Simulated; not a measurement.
# Au3Y3In3, PBE: a self-consistent calculation at fixed positions

Program: an electronic-structure code (development build), plane waves with its own PAW datasets. The cell is strained, with displaced atoms. It was generated, and needn't be a real material.

## Input

Lengths are in Å, energies in eV and positions fractional. Keys for the starting density, mixing and convergence are left out.

```yaml
crystal:
  lattice:
    - [3.949605, 6.606402, 0.112587]
    - [-3.917357, 6.587783, 0.00999]
    - [0.052118, 0.035951, 4.009728]
  atoms:
    - { symbol: Au, position: [0.337687, 0.291614, 0.019273] }
    - { symbol: Au, position: [0.662521, 0.69161, 0.03614] }
    - { symbol: "Y", position: [0.603782, 0.409882, 0.509976] }
    - { symbol: "Y", position: [0.394003, 0.985312, 0.474792] }
    - { symbol: "Y", position: [0.991622, 0.602324, 0.496301] }
    - { symbol: Au, position: [0.996572, 0.9952, 0.522671] }
    - { symbol: In, position: [0.222359, 0.749286, 0.017863] }
    - { symbol: In, position: [0.764285, 0.992664, 0.980358] }
    - { symbol: In, position: [0.013751, 0.22158, 0.990333] }
kpoints:
  mp_grid: { grid: [3, 3, 5], shift: [0.0, 0.0, 0.5] }
magnetization:
  spin_polarized: false
scf:
  occupations: { method: fermi_dirac }
  lower_state_search: "off"
hamiltonian:
  pseudopotentials: { kind: paw }
  xc: pbe
basis:
  ecutwfc: 420
```

## Result

- Free energy: -67793.1543 eV per cell, -7532.5727 eV per atom (its zero depends on the PAW datasets)
- Energy extrapolated to zero smearing: -67793.0730 eV per cell
- Valence electrons: 129
- k-points at the start of the run: 23
- Spin: not polarised

Electrons near each atom are the smooth valence density's integral over a sphere (radii in Å: Au 1.40, Y 1.40, In 1.40). The spheres may overlap, only waves up to 11 Å⁻¹ are summed, and the values aren't ionic charges.

| Atom | Electrons |
|---|---|
| Au 1 | 17.88 |
| Au 2 | 17.94 |
| Y 3 | 8.75 |
| Y 4 | 8.89 |
| Y 5 | 8.82 |
| Au 6 | 18.18 |
| In 7 | 11.60 |
| In 8 | 11.65 |
| In 9 | 11.63 |

Long-wave Fourier components of the smooth valence density, as its integral over the cell times exp(-iG·r), in electrons:

| h k l | d, Å | Re | Im |
|---|---|---|---|
| 1 0 0 | 6.769 | 8.28 | -0.12 |
| 0 1 0 | 6.742 | 14.0 | 2.11 |
| 1 1 0 | 6.596 | 2.53 | -0.20 |
| 0 0 1 | 4.008 | 21.4 | -3.14 |
| 1 -1 0 | 3.933 | 27.7 | 0.49 |
| 2 1 0 | 3.846 | 26.2 | 0.51 |
| 1 2 0 | 3.831 | 21.1 | 5.12 |
| 1 0 1 | 3.498 | -14.1 | 3.62 |
| 0 1 -1 | 3.465 | -10.1 | -4.85 |
| 1 1 1 | 3.453 | -19.1 | 6.51 |
| 0 1 1 | 3.426 | -4.12 | 1.79 |
| 1 0 -1 | 3.402 | -10.7 | -6.36 |
| 1 1 -1 | 3.398 | -14.5 | -3.71 |
| 2 0 0 | 3.384 | 2.08 | -1.50 |

This state isn't known to be the ground state.
